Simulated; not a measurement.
# F4P2N2, PBE: a self-consistent calculation at fixed positions

Program: an electronic-structure code (development build), plane waves with its own PAW datasets. The cell matches entry 4344111 of the Crystallography Open Database, at 1.049 times its volume per atom.

## Input

Lengths are in Å, energies in eV and positions fractional. Keys for the starting density, mixing and convergence are left out.

```yaml
crystal:
  lattice:
    - [4.415194, 2.733458, 0.0]
    - [4.415194, -2.733458, 0.0]
    - [0.0, 0.0, -4.938514]
  atoms:
    - { symbol: F, position: [0.424, 0.826, 0.932], spin: 0.125 }
    - { symbol: F, position: [0.576, 0.174, 0.432], spin: 0.125 }
    - { symbol: F, position: [0.174, 0.576, 0.932], spin: 0.125 }
    - { symbol: F, position: [0.826, 0.424, 0.432], spin: 0.125 }
    - { symbol: P, position: [0.129, 0.871, 0.0], spin: 0.125 }
    - { symbol: P, position: [0.871, 0.129, 0.5], spin: 0.125 }
    - { symbol: "N", position: [0.915, 0.085, 0.797], spin: 0.125 }
    - { symbol: "N", position: [0.085, 0.915, 0.297], spin: 0.125 }
kpoints:
  mp_grid: { grid: [4, 4, 4], shift: [0.5, 0.5, 0.5] }
magnetization:
  spin_polarized: true
scf:
  occupations: { method: fermi_dirac, width: 0.0446 }
hamiltonian:
  pseudopotentials: { kind: paw }
  xc: pbe
basis:
  ecutwfc: 420
total_charge: -1.0
```

## Result

- Free energy: -5506.9827 eV per cell, -688.3728 eV per atom (its zero depends on the PAW datasets)
- Energy extrapolated to zero smearing: -5506.9766 eV per cell
- Valence electrons: 49
- k-points at the start of the run: 12
- Spin: collinear
- Total spin moment of the cell: about 0.6 μB

Electrons near each atom are the smooth valence density's integral over a sphere (radii in Å: F 0.96, P 1.39, N 1.02). The spheres may overlap, only waves up to 11 Å⁻¹ are summed, and the values aren't ionic charges. The spin moments are the program's own, from other spheres that don't overlap.

| Atom | Electrons | Spin moment, μB |
|---|---|---|
| F 1 | 6.93 | 0.01 |
| F 2 | 6.93 | 0.01 |
| F 3 | 6.93 | 0.01 |
| F 4 | 6.93 | 0.01 |
| P 5 | 10.81 | 0.03 |
| P 6 | 10.81 | 0.03 |
| N 7 | 5.64 | -0.01 |
| N 8 | 5.64 | -0.01 |

Long-wave Fourier components of the smooth valence density, as its integral over the cell times exp(-iG·r), in electrons:

| h k l | d, Å | Re | Im |
|---|---|---|---|
| 0 1 0 | 4.648 | 6.36 | 0.00 |
| 1 0 0 | 4.648 | 6.36 | 0.00 |
| 1 1 0 | 4.415 | 14.2 | 0.00 |
| 0 1 1 | 3.385 | -2.58 | 15.6 |
| 0 1 -1 | 3.385 | 2.58 | 15.6 |
| 1 0 1 | 3.385 | 2.58 | -15.6 |
| 1 0 -1 | 3.385 | -2.58 | -15.6 |
| 1 -1 0 | 2.733 | -13.6 | 0.00 |
| 1 2 0 | 2.592 | 11.2 | 0.00 |
| 2 1 0 | 2.592 | 11.2 | 0.00 |
| 0 0 2 | 2.469 | 9.56 | 17.8 |
| 1 -1 1 | 2.392 | -9.31 | 9.55 |
| 1 -1 -1 | 2.392 | 9.31 | 9.55 |
| 0 2 0 | 2.324 | 2.77 | 0.00 |

This state isn't known to be the ground state.
